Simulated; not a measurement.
# Cu2Ir4S8, PBE: a self-consistent calculation at fixed positions

Program: an electronic-structure code (development build), plane waves with its own PAW datasets. The cell is a slab in vacuum. It was generated, and needn't be a real material.

## Input

Lengths are in Å, energies in eV and positions fractional. Keys for the starting density, mixing and convergence are left out.

```yaml
crystal:
  lattice:
    - [6.998238, 0.0, 0.0]
    - [3.553969, -6.05115, 0.0]
    - [0.0, 0.0, 12.931129]
  atoms:
    - { symbol: Cu, position: [0.719198, 0.76115, 0.315007] }
    - { symbol: Cu, position: [0.058847, 0.10596, 0.214432] }
    - { symbol: Ir, position: [0.360988, 0.473437, 0.265795] }
    - { symbol: Ir, position: [0.590363, 0.585702, 0.051111] }
    - { symbol: Ir, position: [0.065302, 0.605396, 0.061714] }
    - { symbol: Ir, position: [0.598676, 0.063866, 0.056948] }
    - { symbol: S, position: [0.719674, 0.248783, 0.143811] }
    - { symbol: S, position: [0.479067, 0.140772, 0.37998] }
    - { symbol: S, position: [0.034601, 0.121953, 0.383485] }
    - { symbol: S, position: [0.515153, 0.618713, 0.374046] }
    - { symbol: S, position: [0.07109, 0.614005, 0.380469] }
    - { symbol: S, position: [0.282235, 0.273185, 0.158795] }
    - { symbol: S, position: [0.748044, 0.744765, 0.1429] }
    - { symbol: S, position: [0.249212, 0.754269, 0.157482] }
kpoints:
  mp_grid: { grid: [3, 3, 1], shift: [0.5, 0.0, 0.0] }
magnetization:
  spin_polarized: false
scf:
  occupations: { method: fermi_dirac }
  lower_state_search: "off"
hamiltonian:
  pseudopotentials: { kind: paw }
  xc: pbe
basis:
  ecutwfc: 420
```

## Result

- Free energy: -68201.2930 eV per cell, -4871.5209 eV per atom (its zero depends on the PAW datasets)
- Energy extrapolated to zero smearing: -68201.0802 eV per cell
- Valence electrons: 154
- k-points at the start of the run: 5
- Spin: not polarised

Electrons near each atom are the smooth valence density's integral over a sphere (radii in Å: Cu 1.40, Ir 1.40, S 1.32). The spheres may overlap, only waves up to 11 Å⁻¹ are summed, and the values aren't ionic charges.

| Atom | Electrons |
|---|---|
| Cu 1 | 18.70 |
| Cu 2 | 18.79 |
| Ir 3 | 16.34 |
| Ir 4 | 15.84 |
| Ir 5 | 15.94 |
| Ir 6 | 16.08 |
| S 7 | 5.58 |
| S 8 | 5.03 |
| S 9 | 4.96 |
| S 10 | 5.24 |
| S 11 | 5.21 |
| S 12 | 5.60 |
| S 13 | 5.89 |
| S 14 | 5.60 |

Long-wave Fourier components of the smooth valence density, as its integral over the cell times exp(-iG·r), in electrons:

| h k l | d, Å | Re | Im |
|---|---|---|---|
| 0 0 1 | 12.931 | 37.8 | -103 |
| 0 0 2 | 6.466 | -14.0 | -19.9 |
| 1 1 0 | 6.082 | -8.45 | 10.0 |
| 0 1 0 | 6.051 | -11.4 | 14.4 |
| 1 0 0 | 6.034 | -9.61 | 6.90 |
| 1 1 1 | 5.504 | 3.14 | 11.0 |
| 1 1 -1 | 5.504 | -1.89 | 5.72 |
| 0 1 1 | 5.481 | 0.56 | 5.74 |
| 0 1 -1 | 5.481 | -12.3 | -2.63 |
| 1 0 1 | 5.468 | -5.97 | 7.17 |
| 1 0 -1 | 5.468 | -4.39 | 4.44 |
| 1 1 2 | 4.430 | -4.62 | 1.14 |
| 1 1 -2 | 4.430 | -11.0 | 18.7 |
| 0 1 2 | 4.418 | -15.8 | 5.74 |

This state isn't known to be the ground state.
